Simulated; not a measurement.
# B2N3Ce3Ni2, r2SCAN: a self-consistent calculation at fixed positions

Program: an electronic-structure code (development build), plane waves with its own PAW datasets. The cell matches entry 1510978 of the Crystallography Open Database, at 1.028 times its volume per atom.

## Input

Lengths are in Å, energies in eV and positions fractional. Keys for the starting density, mixing and convergence are left out.

```yaml
crystal:
  lattice:
    - [0.0, 3.615453, 0.0]
    - [3.615453, 0.0, 0.0]
    - [1.807726, 1.807726, -10.23707]
  atoms:
    - { symbol: B, position: [0.19767, 0.19767, 0.60466] }
    - { symbol: B, position: [0.80233, 0.80233, 0.39534] }
    - { symbol: "N", position: [0.11431, 0.11431, 0.77138] }
    - { symbol: "N", position: [0.88569, 0.88569, 0.22862] }
    - { symbol: Ce, position: [0.37306, 0.37306, 0.25388] }
    - { symbol: Ce, position: [0.62694, 0.62694, 0.74612] }
    - { symbol: "N", position: [0.5, 0.5, 0.0] }
    - { symbol: Ce, position: [0.0, 0.0, 0.0] }
    - { symbol: Ni, position: [0.25, 0.75, 0.5] }
    - { symbol: Ni, position: [0.75, 0.25, 0.5] }
kpoints:
  mp_grid: { grid: [5, 5, 2], shift: [0.0, 0.0, 0.0] }
magnetization:
  spin_polarized: false
scf:
  occupations: { method: fermi_dirac }
  lower_state_search: standard
hamiltonian:
  pseudopotentials: { kind: paw }
  xc: r2scan
basis:
  ecutwfc: 500
```

## Result

- Free energy: -32938.8560 eV per cell, -3293.8856 eV per atom (its zero depends on the PAW datasets)
- Energy extrapolated to zero smearing: -32938.6773 eV per cell
- Valence electrons: 93
- k-points at the start of the run: 18
- Spin: not polarised

Electrons near each atom are the smooth valence density's integral over a sphere (radii in Å: B 1.15, N 1.02, Ce 1.40, Ni 1.38). The spheres may overlap, only waves up to 11 Å⁻¹ are summed, and the values aren't ionic charges.

| Atom | Electrons |
|---|---|
| B 1 | 3.00 |
| B 2 | 3.00 |
| N 3 | 4.92 |
| N 4 | 4.92 |
| Ce 5 | 9.40 |
| Ce 6 | 9.40 |
| N 7 | 4.78 |
| Ce 8 | 9.45 |
| Ni 9 | 18.19 |
| Ni 10 | 18.19 |

Long-wave Fourier components of the smooth valence density, as its integral over the cell times exp(-iG·r), in electrons:

| h k l | d, Å | Re | Im |
|---|---|---|---|
| 0 0 1 | 10.237 | -22.9 | 0.00 |
| 0 0 2 | 5.119 | 21.3 | 0.00 |
| 0 1 0 | 3.560 | 0.69 | 0.00 |
| 0 1 1 | 3.560 | 0.69 | 0.00 |
| 1 0 0 | 3.560 | 0.69 | 0.00 |
| 1 0 1 | 3.560 | 0.69 | 0.00 |
| 0 0 3 | 3.412 | -20.4 | 0.00 |
| 0 1 2 | 3.195 | 2.34 | 0.00 |
| 0 1 -1 | 3.195 | 2.34 | 0.00 |
| 1 0 2 | 3.195 | 2.34 | 0.00 |
| 1 0 -1 | 3.195 | 2.34 | 0.00 |
| 0 1 3 | 2.710 | 1.98 | 0.00 |
| 0 1 -2 | 2.710 | 1.98 | 0.00 |
| 1 0 3 | 2.710 | 1.98 | 0.00 |

This state isn't known to be the ground state.
